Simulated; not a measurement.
# CrVC2O6, r2SCAN +U: a self-consistent calculation at fixed positions

Program: an electronic-structure code (development build), plane waves with its own PAW datasets. The cell is a known structure type with other elements put in, at an estimated volume. It was generated, and needn't be a real material.

## Input

Lengths are in Å, energies in eV and positions fractional. Keys for the starting density, mixing and convergence are left out.

```yaml
crystal:
  lattice:
    - [2.252612, 3.901635, 0.0]
    - [-2.252612, 3.901635, 0.0]
    - [0.0, -2.60109, 4.91705]
  atoms:
    - { symbol: Cr, position: [0.0, 0.0, 0.0], spin: 3.0 }
    - { symbol: V, position: [0.5, 0.5, 0.5], spin: -2.0 }
    - { symbol: C, position: [0.2435, 0.2435, 0.7305] }
    - { symbol: C, position: [0.7565, 0.7565, 0.2695] }
    - { symbol: O, position: [0.7618, 0.7662, 0.8367] }
    - { symbol: O, position: [0.3087, 0.7618, 0.8367] }
    - { symbol: O, position: [0.7662, 0.3087, 0.8367] }
    - { symbol: O, position: [0.2382, 0.2338, 0.1633] }
    - { symbol: O, position: [0.6913, 0.2382, 0.1633] }
    - { symbol: O, position: [0.2338, 0.6913, 0.1633] }
kpoints:
  mp_grid: { grid: [5, 5, 4], shift: [0.0, 0.0, 0.0] }
magnetization:
  spin_polarized: true
scf:
  occupations: { method: fermi_dirac, width: 0.0289 }
hamiltonian:
  pseudopotentials: { kind: paw }
  xc: r2scan
  hubbard:
    projectors: all-electron-ortho-atomic
    sites:
      - { species: Cr, l: d, u_eff: 6.26 }
      - { species: V, l: d, u_eff: 2.25 }
      - { species: O, l: p, u_eff: 0.0 }
    v: [{ species: [Cr, O], l: [d, p], v: 1.13, r_cut: 1.954 }]
basis:
  ecutwfc: 500
```

## Result

- Free energy: -10180.1652 eV per cell, -1018.0165 eV per atom (its zero depends on the PAW datasets)
- Energy extrapolated to zero smearing: -10180.1589 eV per cell
- Valence electrons: 71
- k-points at the start of the run: 51
- Spin: collinear
- Total spin moment of the cell: about -1.0 μB

Electrons near each atom are the smooth valence density's integral over a sphere (radii in Å: Cr 1.40, V 1.40, C 1.06, O 0.95). The spheres may overlap, only waves up to 11 Å⁻¹ are summed, and the values aren't ionic charges. The spin moments are the program's own, from other spheres that don't overlap.

| Atom | Electrons | Spin moment, μB |
|---|---|---|
| Cr 1 | 19.60 | 0.77 |
| V 2 | 12.47 | -1.38 |
| C 3 | 2.97 | 0.86 |
| C 4 | 2.97 | 0.86 |
| O 5 | 5.80 | -0.38 |
| O 6 | 5.81 | -0.36 |
| O 7 | 5.81 | -0.36 |
| O 8 | 5.80 | -0.38 |
| O 9 | 5.81 | -0.36 |
| O 10 | 5.81 | -0.36 |

Long-wave Fourier components of the smooth valence density, as its integral over the cell times exp(-iG·r), in electrons:

| h k l | d, Å | Re | Im |
|---|---|---|---|
| 0 0 1 | 4.917 | 17.0 | 0.00 |
| 0 1 0 | 3.772 | -0.49 | 0.00 |
| 1 1 -1 | 3.772 | -0.52 | 0.00 |
| 1 0 0 | 3.772 | -0.49 | 0.00 |
| 0 1 -1 | 3.449 | 21.8 | 0.00 |
| 1 1 0 | 3.449 | 21.8 | 0.00 |
| 1 0 -1 | 3.449 | 21.8 | 0.00 |
| 0 1 1 | 2.680 | 11.3 | 0.00 |
| 1 0 1 | 2.680 | 11.3 | 0.00 |
| 1 1 -2 | 2.680 | 11.4 | 0.00 |
| 0 0 2 | 2.458 | 1.31 | 0.00 |
| 0 1 -2 | 2.353 | 9.00 | 0.00 |
| 1 0 -2 | 2.353 | 9.00 | 0.00 |
| 1 1 1 | 2.353 | 9.05 | 0.00 |

This state isn't known to be the ground state.
